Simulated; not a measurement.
# HS2Tl, r2SCAN: a self-consistent calculation at fixed positions

Program: an electronic-structure code (development build), plane waves with its own PAW datasets. The cell is a known structure type with other elements put in, at an estimated volume, with no exact symmetry. It was generated, and needn't be a real material.

## Input

Lengths are in Å, energies in eV and positions fractional. Keys for the starting density, mixing and convergence are left out.

```yaml
crystal:
  lattice:
    - [1.84580174, 3.16693519, -0.01062434]
    - [-1.73322327, 3.10193771, 0.00258273]
    - [-1.79573083, 1.00352899, 6.82545213]
  atoms:
    - { symbol: H, position: [0.973495, 0.000906, 0.005055] }
    - { symbol: S, position: [0.257024, 0.492791, 0.809296] }
    - { symbol: S, position: [0.747198, 0.528111, 0.203522] }
    - { symbol: Tl, position: [0.482069, 0.003816, 0.505596] }
kpoints:
  mp_grid: { grid: [6, 6, 3], shift: [0.0, 0.5, 0.0] }
magnetization:
  spin_polarized: false
scf:
  occupations: { method: gaussian, width: 0.2027 }
  lower_state_search: "off"
hamiltonian:
  pseudopotentials: { kind: paw }
  xc: r2scan
basis:
  ecutwfc: 500
```

## Result

- Free energy: -13283.1757 eV per cell, -3320.7939 eV per atom (its zero depends on the PAW datasets)
- Energy extrapolated to zero smearing: -13283.1514 eV per cell
- Valence electrons: 26
- k-points at the start of the run: 54
- Spin: not polarised

Electrons near each atom are the smooth valence density's integral over a sphere (radii in Å: H 0.66, S 1.32, Tl 1.40). The spheres may overlap, only waves up to 11 Å⁻¹ are summed, and the values aren't ionic charges.

| Atom | Electrons |
|---|---|
| H 1 | 0.37 |
| S 2 | 4.99 |
| S 3 | 5.00 |
| Tl 4 | 11.14 |

Long-wave Fourier components of the smooth valence density, as its integral over the cell times exp(-iG·r), in electrons:

| h k l | d, Å | Re | Im |
|---|---|---|---|
| 0 0 1 | 6.820 | -6.96 | 0.23 |
| 0 0 2 | 3.410 | 3.30 | -0.18 |
| 1 0 0 | 3.115 | -6.74 | -0.71 |
| 1 1 0 | 3.098 | -6.99 | -0.51 |
| 0 1 1 | 3.028 | -7.55 | 0.51 |
| 1 0 -1 | 3.022 | 2.45 | 1.00 |
| 1 1 1 | 2.994 | 2.50 | 1.04 |
| 0 1 0 | 2.927 | 2.41 | 0.16 |
| 1 0 1 | 2.677 | 10.3 | 0.33 |
| 1 1 -1 | 2.674 | 10.2 | 0.70 |
| 0 1 2 | 2.631 | 9.67 | -1.08 |
| 1 0 -2 | 2.508 | -7.07 | -1.04 |
| 1 1 2 | 2.485 | -6.88 | 0.24 |
| 0 1 -1 | 2.444 | -6.29 | -0.02 |

This state isn't known to be the ground state.
